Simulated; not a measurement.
# ReGa7Sc2, PBE: a self-consistent calculation at fixed positions

Program: an electronic-structure code (development build), plane waves with its own PAW datasets. The cell is a crystal's, with a point defect. It was generated, and needn't be a real material.

## Input

Lengths are in Å, energies in eV and positions fractional. Keys for the starting density, mixing and convergence are left out.

```yaml
crystal:
  lattice:
    - [4.12222, 0.086026, -0.047948]
    - [0.086026, 4.148828, 0.051031]
    - [-0.125562, 0.133635, 11.282037]
  atoms:
    - { symbol: Re, position: [0.050998, 0.993945, 0.993825] }
    - { symbol: Ga, position: [0.986016, 0.432658, 0.077221] }
    - { symbol: Ga, position: [0.035552, 0.483529, 0.887636] }
    - { symbol: Ga, position: [0.474136, 0.007247, 0.881015] }
    - { symbol: Ga, position: [0.37346, 0.504502, 0.312123] }
    - { symbol: Ga, position: [0.533267, 0.493462, 0.732335] }
    - { symbol: Sc, position: [0.878351, 0.045953, 0.297223] }
    - { symbol: Sc, position: [0.976849, 0.021753, 0.695482] }
    - { symbol: Ga, position: [0.051466, 0.473619, 0.489124] }
    - { symbol: Ga, position: [0.506585, 0.005548, 0.513185] }
kpoints:
  mp_grid: { grid: [5, 4, 2], shift: [0.5, 0.5, 0.0] }
magnetization:
  spin_polarized: false
scf:
  occupations: { method: fermi_dirac }
  lower_state_search: "off"
hamiltonian:
  pseudopotentials: { kind: paw }
  xc: pbe
basis:
  ecutwfc: 420
```

## Result

- Free energy: -41618.0774 eV per cell, -4161.8077 eV per atom (its zero depends on the PAW datasets)
- Energy extrapolated to zero smearing: -41617.9780 eV per cell
- Valence electrons: 128
- k-points at the start of the run: 20
- Spin: not polarised

Electrons near each atom are the smooth valence density's integral over a sphere (radii in Å: Re 1.40, Ga 1.40, Sc 1.40). The spheres may overlap, only waves up to 11 Å⁻¹ are summed, and the values aren't ionic charges.

| Atom | Electrons |
|---|---|
| Re 1 | 14.36 |
| Ga 2 | 12.93 |
| Ga 3 | 12.78 |
| Ga 4 | 12.64 |
| Ga 5 | 12.04 |
| Ga 6 | 12.10 |
| Sc 7 | 9.39 |
| Sc 8 | 9.56 |
| Ga 9 | 11.99 |
| Ga 10 | 11.95 |

Long-wave Fourier components of the smooth valence density, as its integral over the cell times exp(-iG·r), in electrons:

| h k l | d, Å | Re | Im |
|---|---|---|---|
| 0 0 1 | 11.277 | 6.44 | 12.3 |
| 0 0 2 | 5.639 | 10.5 | 18.8 |
| 0 1 0 | 4.145 | -4.09 | -11.1 |
| 1 0 0 | 4.119 | 16.0 | -8.13 |
| 0 1 1 | 3.922 | 0.75 | 4.65 |
| 1 0 -1 | 3.898 | 21.4 | 5.68 |
| 0 1 -1 | 3.860 | 3.65 | -7.70 |
| 1 0 1 | 3.840 | 17.2 | -9.60 |
| 0 0 3 | 3.759 | 4.89 | 3.28 |
| 0 1 2 | 3.380 | 7.63 | -1.51 |
| 1 0 -2 | 3.364 | 10.8 | 1.42 |
| 0 1 -2 | 3.301 | 10.5 | -1.44 |
| 1 0 2 | 3.289 | 27.2 | -15.8 |
| 1 1 0 | 2.985 | -8.72 | 2.99 |

This state isn't known to be the ground state.
